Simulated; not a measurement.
# Sr7F16, PBE: a self-consistent calculation at fixed positions

Program: an electronic-structure code (development build), plane waves with its own PAW datasets. The cell is a crystal's, with a point defect. It was generated, and needn't be a real material.

## Input

Lengths are in Å, energies in eV and positions fractional. Keys for the starting density, mixing and convergence are left out.

```yaml
crystal:
  lattice:
    - [0.0, 5.8205899, 5.8205899]
    - [5.8205899, 0.0, 5.8205899]
    - [5.8205899, 5.8205899, 0.0]
  atoms:
    - { symbol: Sr, position: [0.0, 0.0, 0.5] }
    - { symbol: Sr, position: [0.0, 0.5, 0.0] }
    - { symbol: Sr, position: [0.0, 0.5, 0.5] }
    - { symbol: Sr, position: [0.5, 0.0, 0.0] }
    - { symbol: Sr, position: [0.5, 0.0, 0.5] }
    - { symbol: Sr, position: [0.5, 0.5, 0.0] }
    - { symbol: Sr, position: [0.5, 0.5, 0.5] }
    - { symbol: F, position: [0.125, 0.125, 0.125], spin: 0.125 }
    - { symbol: F, position: [0.125, 0.125, 0.625], spin: 0.125 }
    - { symbol: F, position: [0.125, 0.625, 0.125], spin: 0.125 }
    - { symbol: F, position: [0.125, 0.625, 0.625] }
    - { symbol: F, position: [0.625, 0.125, 0.125], spin: 0.125 }
    - { symbol: F, position: [0.625, 0.125, 0.625] }
    - { symbol: F, position: [0.625, 0.625, 0.125] }
    - { symbol: F, position: [0.625, 0.625, 0.625] }
    - { symbol: F, position: [0.375, 0.375, 0.375] }
    - { symbol: F, position: [0.375, 0.375, 0.875] }
    - { symbol: F, position: [0.375, 0.875, 0.375] }
    - { symbol: F, position: [0.375, 0.875, 0.875], spin: 0.125 }
    - { symbol: F, position: [0.875, 0.375, 0.375] }
    - { symbol: F, position: [0.875, 0.375, 0.875], spin: 0.125 }
    - { symbol: F, position: [0.875, 0.875, 0.375], spin: 0.125 }
    - { symbol: F, position: [0.875, 0.875, 0.875], spin: 0.125 }
kpoints:
  mp_grid: { grid: [3, 3, 3], shift: [0.0, 0.0, 0.0] }
magnetization:
  spin_polarized: true
scf:
  occupations: { method: fermi_dirac }
hamiltonian:
  pseudopotentials: { kind: paw }
  xc: pbe
basis:
  ecutwfc: 420
total_charge: -1
```

## Result

- Free energy: -37777.4669 eV per cell, -1642.4986 eV per atom (its zero depends on the PAW datasets)
- Energy extrapolated to zero smearing: -37777.2955 eV per cell
- Valence electrons: 183
- k-points at the start of the run: 4
- Spin: collinear
- Total spin moment of the cell: about 0.5 μB

Electrons near each atom are the smooth valence density's integral over a sphere (radii in Å: Sr 1.40, F 0.96). The spheres may overlap, only waves up to 11 Å⁻¹ are summed, and the values aren't ionic charges. The spin moments are the program's own, from other spheres that don't overlap.

| Atom | Electrons | Spin moment, μB |
|---|---|---|
| Sr 1 | 8.06 | 0.00 |
| Sr 2 | 8.06 | 0.00 |
| Sr 3 | 8.06 | 0.00 |
| Sr 4 | 8.06 | 0.00 |
| Sr 5 | 8.06 | 0.00 |
| Sr 6 | 8.06 | 0.00 |
| Sr 7 | 8.06 | 0.00 |
| F 8 | 6.66 | 0.06 |
| F 9 | 6.66 | 0.06 |
| F 10 | 6.66 | 0.06 |
| F 11 | 6.72 | 0.00 |
| F 12 | 6.66 | 0.06 |
| F 13 | 6.72 | 0.00 |
| F 14 | 6.72 | 0.00 |
| F 15 | 6.72 | 0.00 |
| F 16 | 6.72 | 0.00 |
| F 17 | 6.72 | 0.00 |
| F 18 | 6.72 | 0.00 |
| F 19 | 6.66 | 0.06 |
| F 20 | 6.72 | 0.00 |
| F 21 | 6.66 | 0.06 |
| F 22 | 6.66 | 0.06 |
| F 23 | 6.66 | 0.06 |

Long-wave Fourier components of the smooth valence density, as its integral over the cell times exp(-iG·r), in electrons:

| h k l | d, Å | Re | Im |
|---|---|---|---|
| 0 0 1 | 6.721 | -7.92 | 0.00 |
| 0 1 0 | 6.721 | -7.92 | 0.00 |
| 1 0 0 | 6.721 | -7.92 | 0.00 |
| 1 1 1 | 6.721 | -7.92 | 0.00 |
| 0 1 1 | 5.821 | -7.54 | 0.00 |
| 1 0 1 | 5.821 | -7.54 | 0.00 |
| 1 1 0 | 5.821 | -7.54 | 0.00 |
| 0 1 -1 | 4.116 | -6.21 | 0.00 |
| 1 0 -1 | 4.116 | -6.21 | 0.00 |
| 1 1 2 | 4.116 | -6.21 | 0.00 |
| 1 2 1 | 4.116 | -6.21 | 0.00 |
| 1 -1 0 | 4.116 | -6.21 | 0.00 |
| 2 1 1 | 4.116 | -6.21 | 0.00 |
| 0 1 2 | 3.510 | -5.43 | 0.00 |

This state isn't known to be the ground state.
